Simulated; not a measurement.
# TlAlF4, a composed functional: a self-consistent calculation at fixed positions

Program: an electronic-structure code (development build), plane waves with its own PAW datasets. The cell matches entry 1000222 of the Crystallography Open Database, at 0.975 times its volume per atom.

## Input

Lengths are in Å, energies in eV and positions fractional. Keys for the starting density, mixing and convergence are left out.

```yaml
crystal:
  lattice:
    - [3.617881, 0.0, 0.0]
    - [0.0, 3.617881, 0.0]
    - [0.0, 0.0, 6.358654]
  atoms:
    - { symbol: Tl, position: [0.5, 0.5, 0.5] }
    - { symbol: Al, position: [0.0, 0.0, 0.0] }
    - { symbol: F, position: [0.5, 0.0, 0.0] }
    - { symbol: F, position: [0.0, 0.5, 0.0] }
    - { symbol: F, position: [0.0, 0.0, 0.2737] }
    - { symbol: F, position: [0.0, 0.0, 0.7263] }
kpoints:
  mp_grid: { grid: [3, 3, 2], shift: [0, 0, 0] }
magnetization:
  spin_polarized: false
scf:
  occupations: { method: gaussian, width: 0.2905 }
hamiltonian:
  pseudopotentials: { kind: paw }
  xc: { exchange: pbe, correlation: pbe, exx: { coeff: 0.202 } }
basis:
  ecutwfc: 420
```

## Result

The hybrid ran on the mesh above. Its free energy and density were then corrected to a 5×5×3 mesh, by adding the change that a PBE run showed between the two meshes.

- Free energy: -15222.5768 eV per cell, -2537.0961 eV per atom (its zero depends on the PAW datasets)
- Valence electrons: 44
- k-points at the start of the run: 6
- Spin: not polarised

Electrons near each atom are the smooth valence density's integral over a sphere (radii in Å: Tl 1.40, Al 1.40, F 0.96). The spheres may overlap, only waves up to 11 Å⁻¹ are summed, and the values aren't ionic charges.

| Atom | Electrons |
|---|---|
| Tl 1 | 11.09 |
| Al 2 | 5.06 |
| F 3 | 6.86 |
| F 4 | 6.86 |
| F 5 | 6.80 |
| F 6 | 6.80 |

Long-wave Fourier components of the smooth valence density, as its integral over the cell times exp(-iG·r), in electrons:

| h k l | d, Å | Re | Im |
|---|---|---|---|
| 0 0 1 | 6.359 | 2.36 | 0.00 |
| 0 1 0 | 3.618 | 4.60 | 0.00 |
| 1 0 0 | 3.618 | 4.60 | 0.00 |
| 0 0 2 | 3.179 | 8.26 | 0.00 |
| 0 1 1 | 3.144 | 6.04 | 0.00 |
| 0 1 -1 | 3.144 | 6.04 | 0.00 |
| 1 0 1 | 3.144 | 6.04 | 0.00 |
| 1 0 -1 | 3.144 | 6.04 | 0.00 |
| 1 1 0 | 2.558 | 5.93 | 0.00 |
| 1 -1 0 | 2.558 | 5.93 | 0.00 |
| 0 1 2 | 2.388 | -14.3 | 0.00 |
| 0 1 -2 | 2.388 | -14.3 | 0.00 |
| 1 0 2 | 2.388 | -14.3 | 0.00 |
| 1 0 -2 | 2.388 | -14.3 | 0.00 |

This state isn't known to be the ground state.
